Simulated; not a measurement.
# EuInCo2, PBE: a self-consistent calculation at fixed positions

Program: an electronic-structure code (development build), plane waves with its own PAW datasets. The cell is a known structure type with other elements put in, then strained and with its atoms displaced. It was generated, and needn't be a real material.

## Input

Lengths are in Å, energies in eV and positions fractional. Keys for the starting density, mixing and convergence are left out.

```yaml
crystal:
  lattice:
    - [0.074514, 3.115357, 3.264789]
    - [3.300025, 0.044252, 3.295051]
    - [3.367479, 3.213073, -0.023201]
  atoms:
    - { symbol: Eu, position: [0.97416, 0.988152, 0.035325] }
    - { symbol: In, position: [0.543489, 0.505715, 0.477804] }
    - { symbol: Co, position: [0.234206, 0.245086, 0.263705] }
    - { symbol: Co, position: [0.726872, 0.751174, 0.791973] }
kpoints:
  mp_grid: { grid: [5, 5, 5], shift: [0.5, 0.0, 0.0] }
magnetization:
  spin_polarized: false
scf:
  occupations: { method: fermi_dirac }
  lower_state_search: "off"
hamiltonian:
  pseudopotentials: { kind: paw }
  xc: pbe
basis:
  ecutwfc: 420
```

## Result

- Free energy: -24609.9342 eV per cell, -6152.4836 eV per atom (its zero depends on the PAW datasets)
- Energy extrapolated to zero smearing: -24609.5615 eV per cell
- Valence electrons: 64
- k-points at the start of the run: 63
- Spin: not polarised

Electrons near each atom are the smooth valence density's integral over a sphere (radii in Å: Eu 1.40, In 1.40, Co 1.39). The spheres may overlap, only waves up to 11 Å⁻¹ are summed, and the values aren't ionic charges.

| Atom | Electrons |
|---|---|
| Eu 1 | 15.01 |
| In 2 | 11.70 |
| Co 3 | 16.57 |
| Co 4 | 16.53 |

Long-wave Fourier components of the smooth valence density, as its integral over the cell times exp(-iG·r), in electrons:

| h k l | d, Å | Re | Im |
|---|---|---|---|
| 0 0 1 | 3.816 | 4.81 | -4.27 |
| 1 1 1 | 3.779 | 0.28 | 1.80 |
| 0 1 0 | 3.709 | 2.99 | 1.18 |
| 1 0 0 | 3.663 | 2.01 | 4.14 |
| 0 1 1 | 3.294 | -7.47 | 3.60 |
| 1 1 0 | 3.291 | -8.27 | -3.59 |
| 1 0 1 | 3.139 | -7.95 | -0.29 |
| 1 2 1 | 2.331 | 34.3 | -1.16 |
| 1 0 -1 | 2.325 | 32.4 | 6.70 |
| 1 1 2 | 2.324 | 33.6 | -6.22 |
| 0 1 -1 | 2.291 | 33.3 | 5.06 |
| 2 1 1 | 2.253 | 32.8 | 0.57 |
| 1 -1 0 | 2.224 | 32.8 | 1.63 |
| 0 1 2 | 2.004 | -2.69 | -2.00 |

This state isn't known to be the ground state.
